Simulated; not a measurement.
# Sr2F8Cu2, a composed functional: a self-consistent calculation at fixed positions

Program: an electronic-structure code (development build), plane waves with its own PAW datasets. The cell matches entry 1534089 of the Crystallography Open Database, at 1.032 times its volume per atom.

## Input

Lengths are in Å, energies in eV and positions fractional. Keys for the starting density, mixing and convergence are left out.

```yaml
crystal:
  lattice:
    - [0.0, 5.703378, 0.0]
    - [5.703378, 0.0, 0.0]
    - [2.851689, 2.851689, -5.393094]
  atoms:
    - { symbol: Sr, position: [0.25, 0.25, 0.5] }
    - { symbol: Sr, position: [0.75, 0.75, 0.5] }
    - { symbol: F, position: [0.7878, 0.2878, 0.754] }
    - { symbol: F, position: [0.2878, 0.4582, 0.754] }
    - { symbol: F, position: [0.4582, 0.9582, 0.754] }
    - { symbol: F, position: [0.9582, 0.7878, 0.754] }
    - { symbol: F, position: [0.7122, 0.5418, 0.246] }
    - { symbol: F, position: [0.2122, 0.7122, 0.246] }
    - { symbol: F, position: [0.0418, 0.2122, 0.246] }
    - { symbol: F, position: [0.5418, 0.0418, 0.246] }
    - { symbol: Cu, position: [0.5, 0.0, 0.0] }
    - { symbol: Cu, position: [0.0, 0.5, 0.0] }
kpoints:
  mp_grid: { grid: [4, 4, 4], shift: [0.0, 0.0, 0.5] }
magnetization:
  spin_polarized: false
scf:
  occupations: { method: cold, width: 0.1546 }
  lower_state_search: "off"
hamiltonian:
  pseudopotentials: { kind: paw }
  xc: { exchange: r2scan, correlation: pbesol }
basis:
  ecutwfc: 500
```

## Result

- Free energy: -26898.2542 eV per cell, -2241.5212 eV per atom (its zero depends on the PAW datasets)
- Energy extrapolated to zero smearing: -26898.2290 eV per cell
- Valence electrons: 114
- k-points at the start of the run: 11
- Spin: not polarised

Electrons near each atom are the smooth valence density's integral over a sphere (radii in Å: Sr 1.40, F 0.96, Cu 1.40). The spheres may overlap, only waves up to 11 Å⁻¹ are summed, and the values aren't ionic charges.

| Atom | Electrons |
|---|---|
| Sr 1 | 7.96 |
| Sr 2 | 7.96 |
| F 3 | 6.76 |
| F 4 | 6.76 |
| F 5 | 6.76 |
| F 6 | 6.76 |
| F 7 | 6.76 |
| F 8 | 6.76 |
| F 9 | 6.76 |
| F 10 | 6.76 |
| Cu 11 | 19.09 |
| Cu 12 | 19.09 |

Long-wave Fourier components of the smooth valence density, as its integral over the cell times exp(-iG·r), in electrons:

| h k l | d, Å | Re | Im |
|---|---|---|---|
| 0 0 1 | 5.393 | 20.7 | 0.00 |
| 1 1 1 | 4.033 | -32.6 | 0.00 |
| 1 -1 0 | 4.033 | -32.6 | 0.00 |
| 1 1 0 | 3.230 | -40.1 | 0.00 |
| 1 1 2 | 3.230 | -40.1 | 0.00 |
| 1 -1 1 | 3.230 | -40.1 | 0.00 |
| 1 -1 -1 | 3.230 | -40.1 | 0.00 |
| 0 2 1 | 2.852 | 16.2 | 0.00 |
| 2 0 1 | 2.852 | 16.2 | 0.00 |
| 0 0 2 | 2.696 | -5.94 | 0.00 |
| 0 2 0 | 2.521 | 18.5 | 0.00 |
| 0 2 2 | 2.521 | 18.5 | 0.00 |
| 2 0 0 | 2.521 | 18.5 | 0.00 |
| 2 0 2 | 2.521 | 18.5 | 0.00 |

This state isn't known to be the ground state.
